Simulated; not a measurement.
# LiSi3Rh, PBE with spin-orbit coupling: a self-consistent calculation at fixed positions

Program: an electronic-structure code (development build), plane waves with its own PAW datasets. The cell is a known structure type with other elements put in, then strained and with its atoms displaced. It was generated, and needn't be a real material.

## Input

Lengths are in Å, energies in eV and positions fractional. Keys for the starting density, mixing and convergence are left out.

```yaml
crystal:
  lattice:
    - [0.011565, 4.144989, -0.00533]
    - [4.167205, 0.011565, -0.002802]
    - [2.092947, 2.085053, -5.267074]
  atoms:
    - { symbol: Li, position: [0.629706, 0.616388, 0.744112] }
    - { symbol: Si, position: [0.740858, 0.257055, 0.499289] }
    - { symbol: Si, position: [0.285897, 0.762062, 0.46764] }
    - { symbol: Rh, position: [0.031883, 0.031014, 0.99085] }
    - { symbol: Si, position: [0.384214, 0.397456, 0.200992] }
kpoints:
  mp_grid: { grid: [5, 5, 4], shift: [0.5, 0.0, 0.5] }
magnetization:
  noncollinear: true
  spin_orbit: true
scf:
  occupations: { method: cold, width: 0.0424 }
hamiltonian:
  pseudopotentials: { kind: paw_fr }
  xc: pbe
basis:
  ecutwfc: 420
```

## Result

- Free energy: -8513.7538 eV per cell, -1702.7508 eV per atom (its zero depends on the PAW datasets)
- Energy extrapolated to zero smearing: -8513.7539 eV per cell
- Valence electrons: 32
- k-points at the start of the run: 50
- Spin: spinor wavefunctions, with every site's spin moment under 0.01 μB

Electrons near each atom are the smooth valence density's integral over a sphere (radii in Å: Li 1.40, Si 1.40, Rh 1.40). The spheres may overlap, only waves up to 11 Å⁻¹ are summed, and the values aren't ionic charges.

| Atom | Electrons |
|---|---|
| Li 1 | 3.13 |
| Si 2 | 3.05 |
| Si 3 | 3.10 |
| Rh 4 | 15.75 |
| Si 5 | 3.20 |

Long-wave Fourier components of the smooth valence density, as its integral over the cell times exp(-iG·r), in electrons:

| h k l | d, Å | Re | Im |
|---|---|---|---|
| 0 0 1 | 5.263 | 10.0 | 0.27 |
| 0 1 1 | 3.876 | 10.1 | -2.38 |
| 0 1 0 | 3.873 | 9.48 | -2.13 |
| 1 0 1 | 3.860 | 9.67 | -2.45 |
| 1 0 0 | 3.853 | 9.12 | -2.15 |
| 1 1 1 | 2.947 | 10.9 | -3.21 |
| 1 -1 0 | 2.931 | 11.4 | -0.09 |
| 0 1 2 | 2.686 | 11.0 | -1.24 |
| 0 1 -1 | 2.682 | 10.7 | -1.78 |
| 1 0 2 | 2.681 | 11.2 | -1.35 |
| 1 0 -1 | 2.675 | 11.2 | -1.96 |
| 0 0 2 | 2.631 | 8.41 | 0.89 |
| 1 1 2 | 2.574 | 10.0 | -1.35 |
| 1 1 0 | 2.568 | 9.72 | -4.87 |

This state isn't known to be the ground state.
